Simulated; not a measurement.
# Au2Lu2, LDA with spin-orbit coupling: a self-consistent calculation at fixed positions

Program: an electronic-structure code (development build), plane waves with its own PAW datasets. The cell is strained, with displaced atoms. It was generated, and needn't be a real material.

## Input

Lengths are in Å, energies in eV and positions fractional. Keys for the starting density, mixing and convergence are left out.

```yaml
crystal:
  lattice:
    - [3.510204, 0.170173, -3.466458]
    - [0.080679, 3.458324, -0.089494]
    - [3.607066, -0.008815, 3.56332]
  atoms:
    - { symbol: Au, position: [0.932017, 0.003325, 0.974194] }
    - { symbol: Au, position: [0.514136, 0.008252, 0.515118] }
    - { symbol: Lu, position: [0.999088, 0.474598, 0.517376] }
    - { symbol: Lu, position: [0.521136, 0.485349, 0.012569] }
kpoints:
  mp_grid: { grid: [4, 5, 4], shift: [0.5, 0.0, 0.5] }
magnetization:
  noncollinear: true
  spin_orbit: true
scf:
  occupations: { method: fermi_dirac }
hamiltonian:
  pseudopotentials: { kind: paw_fr }
  xc: lda
basis:
  ecutwfc: 420
```

## Result

- Free energy: -54823.8500 eV per cell, -13705.9625 eV per atom (its zero depends on the PAW datasets)
- Energy extrapolated to zero smearing: -54823.8180 eV per cell
- Valence electrons: 88
- k-points at the start of the run: 40
- Spin: spinor wavefunctions, with every site's spin moment under 0.01 μB

Electrons near each atom are the smooth valence density's integral over a sphere (radii in Å: Au 1.40, Lu 1.40). The spheres may overlap, only waves up to 11 Å⁻¹ are summed, and the values aren't ionic charges.

| Atom | Electrons |
|---|---|
| Au 1 | 18.02 |
| Au 2 | 17.93 |
| Lu 3 | 22.90 |
| Lu 4 | 23.01 |

Long-wave Fourier components of the smooth valence density, as its integral over the cell times exp(-iG·r), in electrons:

| h k l | d, Å | Re | Im |
|---|---|---|---|
| 0 0 1 | 5.070 | -0.08 | 4.73 |
| 1 0 0 | 4.924 | -1.18 | 10.9 |
| 1 0 1 | 3.555 | -12.8 | 10.9 |
| 1 0 -1 | 3.510 | -11.1 | 2.45 |
| 0 1 0 | 3.452 | -10.5 | -5.63 |
| 1 1 0 | 2.923 | -0.60 | 2.59 |
| 0 1 -1 | 2.859 | -0.56 | -0.91 |
| 0 1 1 | 2.848 | -0.02 | 3.78 |
| 1 -1 0 | 2.739 | -1.27 | 3.87 |
| 1 1 1 | 2.537 | 48.4 | 2.01 |
| 0 0 2 | 2.535 | 49.1 | -4.47 |
| 1 1 -1 | 2.528 | 49.3 | 6.65 |
| 2 0 0 | 2.462 | 45.0 | 1.70 |
| 1 -1 1 | 2.420 | 45.2 | -4.19 |

This state isn't known to be the ground state.
